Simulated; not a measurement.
# Pb2Lu, PBE: a self-consistent calculation at fixed positions

Program: an electronic-structure code (development build), plane waves with its own PAW datasets. The cell is a crystal's, with a point defect. It was generated, and needn't be a real material.

## Input

Lengths are in Å, energies in eV and positions fractional. Keys for the starting density, mixing and convergence are left out.

```yaml
crystal:
  lattice:
    - [-0.076864, 3.492447, -0.056415]
    - [3.620879, -0.076864, 0.072171]
    - [1.644261, 1.807649, -6.485828]
  atoms:
    - { symbol: Pb, position: [0.045028, 0.991979, 0.004866] }
    - { symbol: Lu, position: [0.306563, 0.353448, 0.358478] }
    - { symbol: Pb, position: [0.567711, 0.642943, 0.719621] }
kpoints:
  mp_grid: { grid: [5, 5, 3], shift: [0.0, 0.0, 0.5] }
magnetization:
  spin_polarized: false
scf:
  occupations: { method: fermi_dirac }
  lower_state_search: "off"
hamiltonian:
  pseudopotentials: { kind: paw }
  xc: pbe
basis:
  ecutwfc: 420
```

## Result

- Free energy: -38544.9630 eV per cell, -12848.3210 eV per atom (its zero depends on the PAW datasets)
- Energy extrapolated to zero smearing: -38544.9307 eV per cell
- Valence electrons: 53
- k-points at the start of the run: 38
- Spin: not polarised

Electrons near each atom are the smooth valence density's integral over a sphere (radii in Å: Pb 1.40, Lu 1.40). The spheres may overlap, only waves up to 11 Å⁻¹ are summed, and the values aren't ionic charges.

| Atom | Electrons |
|---|---|
| Pb 1 | 12.15 |
| Lu 2 | 22.78 |
| Pb 3 | 12.14 |

Long-wave Fourier components of the smooth valence density, as its integral over the cell times exp(-iG·r), in electrons:

| h k l | d, Å | Re | Im |
|---|---|---|---|
| 0 0 1 | 6.488 | -4.53 | -6.15 |
| 0 1 0 | 3.519 | -7.99 | -7.55 |
| 0 1 1 | 3.449 | -1.35 | 11.5 |
| 1 0 1 | 3.395 | -3.22 | 4.90 |
| 1 0 0 | 3.344 | -5.89 | -15.9 |
| 0 0 2 | 3.244 | -3.13 | 14.0 |
| 0 1 -1 | 2.829 | 29.7 | 4.33 |
| 1 0 2 | 2.757 | 29.2 | -4.97 |
| 0 1 2 | 2.723 | 27.1 | -10.3 |
| 1 0 -1 | 2.676 | 25.3 | 8.83 |
| 1 -1 0 | 2.566 | 26.2 | 5.28 |
| 1 1 1 | 2.459 | 25.9 | -0.78 |
| 1 -1 1 | 2.427 | -3.77 | -11.3 |
| 1 -1 -1 | 2.346 | -5.21 | 1.18 |

This state isn't known to be the ground state.
